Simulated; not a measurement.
# Ba2Ag4S4, a composed functional: a self-consistent calculation at fixed positions

Program: an electronic-structure code (development build), plane waves with its own PAW datasets. The cell is strained, with displaced atoms. It was generated, and needn't be a real material.

## Input

Lengths are in Å, energies in eV and positions fractional. Keys for the starting density, mixing and convergence are left out.

```yaml
crystal:
  lattice:
    - [6.62324, 3.968569, -0.017881]
    - [-2.0844, 3.754926, 0.007911]
    - [4.332668, 0.109593, 7.001687]
  atoms:
    - { symbol: Ba, position: [0.014494, 0.981, 0.018139] }
    - { symbol: Ba, position: [0.526055, 0.466605, 0.985222] }
    - { symbol: Ag, position: [0.363324, 0.30013, 0.590781] }
    - { symbol: Ag, position: [0.858354, 0.802675, 0.587836] }
    - { symbol: Ag, position: [0.130554, 0.161531, 0.364932] }
    - { symbol: Ag, position: [0.680761, 0.685845, 0.361774] }
    - { symbol: S, position: [0.064459, 0.513282, 0.219378] }
    - { symbol: S, position: [0.516876, 0.156234, 0.257625] }
    - { symbol: S, position: [0.46367, 0.897008, 0.76531] }
    - { symbol: S, position: [0.96725, 0.390842, 0.7555] }
kpoints:
  mp_grid: { grid: [3, 5, 3], shift: [0.0, 0.0, 0.0] }
magnetization:
  spin_polarized: false
scf:
  occupations: { method: fermi_dirac }
  lower_state_search: "off"
hamiltonian:
  pseudopotentials: { kind: paw }
  xc:
    exchange: { pbe: { weight: 1.0, kappa: 1.024, mu: 0.1373 } }
    correlation: pbe
basis:
  ecutwfc: 420
```

## Result

- Free energy: -45391.9726 eV per cell, -4539.1973 eV per atom (its zero depends on the PAW datasets)
- Energy extrapolated to zero smearing: -45391.9720 eV per cell
- Valence electrons: 120
- k-points at the start of the run: 23
- Spin: not polarised

Electrons near each atom are the smooth valence density's integral over a sphere (radii in Å: Ba 1.40, Ag 1.40, S 1.32). The spheres may overlap, only waves up to 11 Å⁻¹ are summed, and the values aren't ionic charges.

| Atom | Electrons |
|---|---|
| Ba 1 | 7.48 |
| Ba 2 | 7.45 |
| Ag 3 | 18.04 |
| Ag 4 | 17.98 |
| Ag 5 | 18.11 |
| Ag 6 | 17.96 |
| S 7 | 5.49 |
| S 8 | 5.37 |
| S 9 | 5.29 |
| S 10 | 5.25 |

Long-wave Fourier components of the smooth valence density, as the integral over the cell of the density times exp(-iG·r), in electrons:

| h k l | d, Å | Re | Im |
|---|---|---|---|
| 0 0 1 | 7.014 | -35.2 | -7.87 |
| 1 0 0 | 6.775 | 3.78 | 2.36 |
| 1 0 1 | 6.748 | -0.97 | -6.87 |
| 0 1 0 | 4.109 | 0.71 | -2.58 |
| 0 1 -1 | 4.100 | -0.86 | 0.06 |
| 1 0 -1 | 4.008 | -2.83 | 1.97 |
| 1 0 2 | 3.991 | -2.83 | 1.15 |
| 2 0 1 | 3.858 | -19.7 | -4.59 |
| 1 1 0 | 3.805 | -28.5 | -0.43 |
| 1 -1 1 | 3.700 | -29.7 | -3.73 |
| 0 0 2 | 3.507 | 3.71 | 2.17 |
| 2 0 0 | 3.388 | 4.63 | 0.45 |
| 2 0 2 | 3.374 | 43.3 | 7.95 |
| 1 1 1 | 3.346 | 6.82 | -2.17 |

This state isn't known to be the ground state.
